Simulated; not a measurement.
# O2Gd2P2, r2SCAN0: a self-consistent calculation at fixed positions

Program: an electronic-structure code (development build), plane waves with its own PAW datasets. The cell is a known structure type with other elements put in, at an estimated volume. It was generated, and needn't be a real material.

## Input

Lengths are in Å, energies in eV and positions fractional. Keys for the starting density, mixing and convergence are left out.

```yaml
crystal:
  lattice:
    - [3.668498, 0.0, 0.0]
    - [0.0, 3.668498, 0.0]
    - [0.0, 0.0, 8.324983]
  atoms:
    - { symbol: O, position: [0.0, 0.0, 0.0] }
    - { symbol: O, position: [0.5, 0.5, 0.0] }
    - { symbol: Gd, position: [0.0, 0.5, 0.1311], spin: 7.0 }
    - { symbol: Gd, position: [0.5, 0.0, 0.8689], spin: 7.0 }
    - { symbol: P, position: [0.0, 0.5, 0.6699] }
    - { symbol: P, position: [0.5, 0.0, 0.3301] }
kpoints:
  mp_grid: { grid: [5, 5, 2], shift: [0, 0, 0] }
magnetization:
  spin_polarized: true
scf:
  occupations: { method: fermi_dirac }
hamiltonian:
  pseudopotentials: { kind: paw }
  xc: r2scan0
basis:
  ecutwfc: 500
```

## Result

- Free energy: -21346.8502 eV per cell, -3557.8084 eV per atom (its zero depends on the PAW datasets)
- Energy extrapolated to zero smearing: -21346.8459 eV per cell
- Valence electrons: 58
- k-points at the start of the run: 12
- Spin: collinear
- Total spin moment of the cell: about 10.0 μB

Electrons near each atom are the smooth valence density's integral over a sphere (radii in Å: O 0.95, Gd 1.40, P 1.39). The spheres may overlap, only waves up to 11 Å⁻¹ are summed, and the values aren't ionic charges. The spin moments are the program's own, from other spheres that don't overlap.

| Atom | Electrons | Spin moment, μB |
|---|---|---|
| O 1 | 5.96 | -0.10 |
| O 2 | 5.96 | -0.10 |
| Gd 3 | 16.11 | 6.79 |
| Gd 4 | 16.11 | 6.79 |
| P 5 | 4.08 | -1.46 |
| P 6 | 4.08 | -1.46 |

Long-wave Fourier components of the smooth valence density, as its integral over the cell times exp(-iG·r), in electrons:

| h k l | d, Å | Re | Im |
|---|---|---|---|
| 0 0 1 | 8.325 | 29.7 | 0.00 |
| 0 0 2 | 4.162 | 5.42 | 0.00 |
| 0 1 1 | 3.357 | 0.00 | 12.9 |
| 0 1 -1 | 3.357 | 0.00 | -12.9 |
| 1 0 1 | 3.357 | 0.00 | -12.9 |
| 1 0 -1 | 3.357 | 0.00 | 12.9 |
| 0 0 3 | 2.775 | -3.68 | 0.00 |
| 0 1 2 | 2.752 | 0.00 | 21.6 |
| 0 1 -2 | 2.752 | 0.00 | -21.6 |
| 1 0 2 | 2.752 | 0.00 | -21.6 |
| 1 0 -2 | 2.752 | 0.00 | 21.6 |
| 1 1 0 | 2.594 | -12.1 | 0.00 |
| 1 -1 0 | 2.594 | -12.1 | 0.00 |
| 1 1 1 | 2.477 | -2.97 | 0.00 |

This state isn't known to be the ground state.
